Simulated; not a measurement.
# ZrGaNi2, r2SCAN: a self-consistent calculation at fixed positions

Program: an electronic-structure code (development build), plane waves with its own PAW datasets. The cell is disordered. It was generated, and needn't be a real material.

## Input

Lengths are in Å, energies in eV and positions fractional. Keys for the starting density, mixing and convergence are left out.

```yaml
crystal:
  lattice:
    - [3.88598, 0.430714, -0.375452]
    - [-0.444448, 3.758631, -0.239097]
    - [-0.122551, 0.33127, 4.053704]
  atoms:
    - { symbol: Zr, position: [0.2113, 0.300305, 0.592513] }
    - { symbol: Ga, position: [0.681921, 0.280656, 0.135699] }
    - { symbol: Ni, position: [0.653426, 0.796076, 0.793976] }
    - { symbol: Ni, position: [0.190094, 0.858372, 0.099122] }
kpoints:
  mp_grid: { grid: [5, 5, 5], shift: [0.5, 0.5, 0.0] }
magnetization:
  spin_polarized: false
scf:
  occupations: { method: fermi_dirac, width: 0.0231 }
  lower_state_search: "off"
hamiltonian:
  pseudopotentials: { kind: paw }
  xc: r2scan
basis:
  ecutwfc: 500
```

## Result

- Free energy: -19676.0781 eV per cell, -4919.0195 eV per atom (its zero depends on the PAW datasets)
- Energy extrapolated to zero smearing: -19676.0731 eV per cell
- Valence electrons: 61
- k-points at the start of the run: 63
- Spin: not polarised

Electrons near each atom are the smooth valence density's integral over a sphere (radii in Å: Zr 1.40, Ga 1.40, Ni 1.38). The spheres may overlap, only waves up to 11 Å⁻¹ are summed, and the values aren't ionic charges.

| Atom | Electrons |
|---|---|
| Zr 1 | 10.15 |
| Ga 2 | 12.46 |
| Ni 3 | 17.94 |
| Ni 4 | 17.86 |

Long-wave Fourier components of the smooth valence density, as the integral over the cell of the density times exp(-iG·r), in electrons:

| h k l | d, Å | Re | Im |
|---|---|---|---|
| 0 0 1 | 4.041 | 16.9 | 2.24 |
| 1 0 0 | 3.901 | -5.57 | 0.36 |
| 0 1 0 | 3.792 | 9.50 | 8.93 |
| 1 0 -1 | 2.985 | 7.05 | 9.73 |
| 0 1 1 | 2.795 | -1.80 | 9.47 |
| 0 1 -1 | 2.736 | 17.7 | 11.1 |
| 1 1 0 | 2.721 | 3.25 | -5.63 |
| 1 -1 0 | 2.717 | -0.83 | -3.44 |
| 1 0 1 | 2.657 | -10.0 | -4.19 |
| 1 -1 -1 | 2.362 | 9.71 | -28.0 |
| 1 1 -1 | 2.329 | 11.8 | 22.2 |
| 1 1 1 | 2.191 | 16.2 | -26.7 |
| 1 -1 1 | 2.161 | -27.3 | 6.09 |
| 0 0 2 | 2.020 | -5.27 | -14.2 |

This state isn't known to be the ground state. Spin polarisation was switched off, and a magnetic state may lie much lower.
